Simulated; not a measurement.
# K4P4Ni2, a composed functional: a self-consistent calculation at fixed positions

Program: an electronic-structure code (development build), plane waves with its own PAW datasets. The cell is a known structure type with other elements put in, then strained and with its atoms displaced. It was generated, and needn't be a real material.

## Input

Lengths are in Å, energies in eV and positions fractional. Keys for the starting density, mixing and convergence are left out.

```yaml
crystal:
  lattice:
    - [6.486732, 0.098013, -0.048334]
    - [3.140502, -6.590722, -0.022611]
    - [0.042033, 0.001289, -5.62851]
  atoms:
    - { symbol: K, position: [0.408456, 0.182144, 0.757533] }
    - { symbol: K, position: [0.586849, 0.804019, 0.243939] }
    - { symbol: K, position: [0.803329, 0.416269, 0.745389] }
    - { symbol: K, position: [0.214345, 0.586024, 0.256935] }
    - { symbol: P, position: [0.29887, 0.814583, 0.75807] }
    - { symbol: P, position: [0.70736, 0.204195, 0.236395] }
    - { symbol: P, position: [0.084185, 0.198502, 0.254751] }
    - { symbol: P, position: [0.934478, 0.78983, 0.742699] }
    - { symbol: Ni, position: [0.994564, 0.00125, 0.985164] }
    - { symbol: Ni, position: [0.998191, 0.009256, 0.473033] }
kpoints:
  mp_grid: { grid: [2, 2, 2], shift: [0, 0, 0] }
magnetization:
  spin_polarized: false
scf:
  occupations: { method: fermi_dirac }
hamiltonian:
  pseudopotentials: { kind: paw }
  xc:
    exchange: hjs_pbesol
    correlation: pbesol
    exx: { coeff: 0.261, omega: 0.284 }
basis:
  ecutwfc: 420
```

## Result

The hybrid ran on the mesh above. Its free energy and density were then corrected to a 3×3×3 mesh, by adding the change that a PBEsol run showed between the two meshes.

- Free energy: -20706.7214 eV per cell, -2070.6721 eV per atom (its zero depends on the PAW datasets)
- Valence electrons: 92
- k-points at the start of the run: 8
- Spin: not polarised

Electrons near each atom are the smooth valence density's integral over a sphere (radii in Å: K 1.40, P 1.39, Ni 1.38). The spheres may overlap, only waves up to 11 Å⁻¹ are summed, and the values aren't ionic charges.

| Atom | Electrons |
|---|---|
| K 1 | 7.86 |
| K 2 | 7.85 |
| K 3 | 7.89 |
| K 4 | 7.88 |
| P 5 | 4.46 |
| P 6 | 4.49 |
| P 7 | 4.67 |
| P 8 | 4.50 |
| Ni 9 | 18.02 |
| Ni 10 | 18.04 |

Long-wave Fourier components of the smooth valence density, as its integral over the cell times exp(-iG·r), in electrons:

| h k l | d, Å | Re | Im |
|---|---|---|---|
| 0 1 0 | 6.637 | 31.5 | -0.85 |
| 1 0 0 | 5.898 | 29.7 | -0.02 |
| 1 1 0 | 5.757 | 29.9 | -1.71 |
| 0 0 1 | 5.628 | 0.50 | -1.23 |
| 0 1 -1 | 4.293 | -5.80 | 1.09 |
| 0 1 1 | 4.292 | 7.52 | -0.06 |
| 1 0 1 | 4.100 | -3.29 | 0.14 |
| 1 1 1 | 4.051 | 2.42 | -1.46 |
| 1 0 -1 | 4.044 | 1.82 | 0.85 |
| 1 1 -1 | 3.998 | -2.46 | 3.51 |
| 1 -1 0 | 3.708 | 21.5 | 1.48 |
| 1 2 0 | 3.604 | 23.1 | -1.07 |
| 0 2 0 | 3.319 | 19.0 | -2.54 |
| 2 1 0 | 3.242 | 43.4 | 0.43 |

This state isn't known to be the ground state.
